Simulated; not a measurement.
# Pb2V2O6, r2SCAN: a self-consistent calculation at fixed positions

Program: an electronic-structure code (development build), plane waves with its own PAW datasets. The cell is a known structure type with other elements put in, at an estimated volume. It was generated, and needn't be a real material.

## Input

Lengths are in Å, energies in eV and positions fractional. Keys for the starting density, mixing and convergence are left out.

```yaml
crystal:
  lattice:
    - [3.87844632, 0.0, 0.0]
    - [0.0, 7.75689265, 0.0]
    - [0.0, 0.0, 4.12781149]
  atoms:
    - { symbol: Pb, position: [0.0, 0.0, 0.0] }
    - { symbol: Pb, position: [0.0, 0.5, 0.0] }
    - { symbol: V, position: [0.5, 0.25, 0.5382], spin: 2.0 }
    - { symbol: V, position: [0.5, 0.75, 0.5382], spin: -2.0 }
    - { symbol: O, position: [0.5, 0.25, 0.113] }
    - { symbol: O, position: [0.5, 0.75, 0.113] }
    - { symbol: O, position: [0.5, 0.0, 0.615] }
    - { symbol: O, position: [0.5, 0.5, 0.615] }
    - { symbol: O, position: [0.0, 0.25, 0.615] }
    - { symbol: O, position: [0.0, 0.75, 0.615] }
kpoints:
  mp_grid: { grid: [5, 3, 4], shift: [0.5, 0.5, 0.5] }
magnetization:
  spin_polarized: true
scf:
  occupations: { method: fermi_dirac, width: 0.0641 }
hamiltonian:
  pseudopotentials: { kind: paw }
  xc: r2scan
basis:
  ecutwfc: 500
```

## Result

- Free energy: -33092.5304 eV per cell, -3309.2530 eV per atom (its zero depends on the PAW datasets)
- Energy extrapolated to zero smearing: -33092.5117 eV per cell
- Valence electrons: 90
- k-points at the start of the run: 12
- Spin: collinear
- Total spin moment of the cell: about 0.0 μB

Electrons near each atom are the smooth valence density's integral over a sphere (radii in Å: Pb 1.40, V 1.40, O 0.95). The spheres may overlap, only waves up to 11 Å⁻¹ are summed, and the values aren't ionic charges. The spin moments are the program's own, from other spheres that don't overlap.

| Atom | Electrons | Spin moment, μB |
|---|---|---|
| Pb 1 | 11.84 | 0.00 |
| Pb 2 | 11.84 | 0.00 |
| V 3 | 13.21 | 0.74 |
| V 4 | 13.21 | -0.74 |
| O 5 | 5.70 | -0.07 |
| O 6 | 5.70 | 0.07 |
| O 7 | 5.73 | 0.00 |
| O 8 | 5.73 | 0.00 |
| O 9 | 5.73 | 0.00 |
| O 10 | 5.73 | 0.00 |

Long-wave Fourier components of the smooth valence density, as its integral over the cell times exp(-iG·r), in electrons:

| h k l | d, Å | Re | Im |
|---|---|---|---|
| 0 0 1 | 4.128 | -7.74 | 11.6 |
| 0 2 0 | 3.878 | -10.6 | 0.00 |
| 1 0 0 | 3.878 | -10.6 | 0.00 |
| 0 2 1 | 2.826 | 22.7 | 1.91 |
| 0 2 -1 | 2.826 | 22.7 | -1.91 |
| 1 0 1 | 2.826 | 22.7 | 1.91 |
| 1 0 -1 | 2.826 | 22.7 | -1.91 |
| 1 2 0 | 2.743 | 20.2 | 0.00 |
| 1 -2 0 | 2.743 | 20.2 | 0.00 |
| 1 2 1 | 2.284 | 14.2 | -11.2 |
| 1 2 -1 | 2.284 | 14.2 | 11.2 |
| 1 -2 1 | 2.284 | 14.2 | -11.2 |
| 1 -2 -1 | 2.284 | 14.2 | 11.2 |
| 0 0 2 | 2.064 | 22.2 | -24.5 |

This state isn't known to be the ground state.
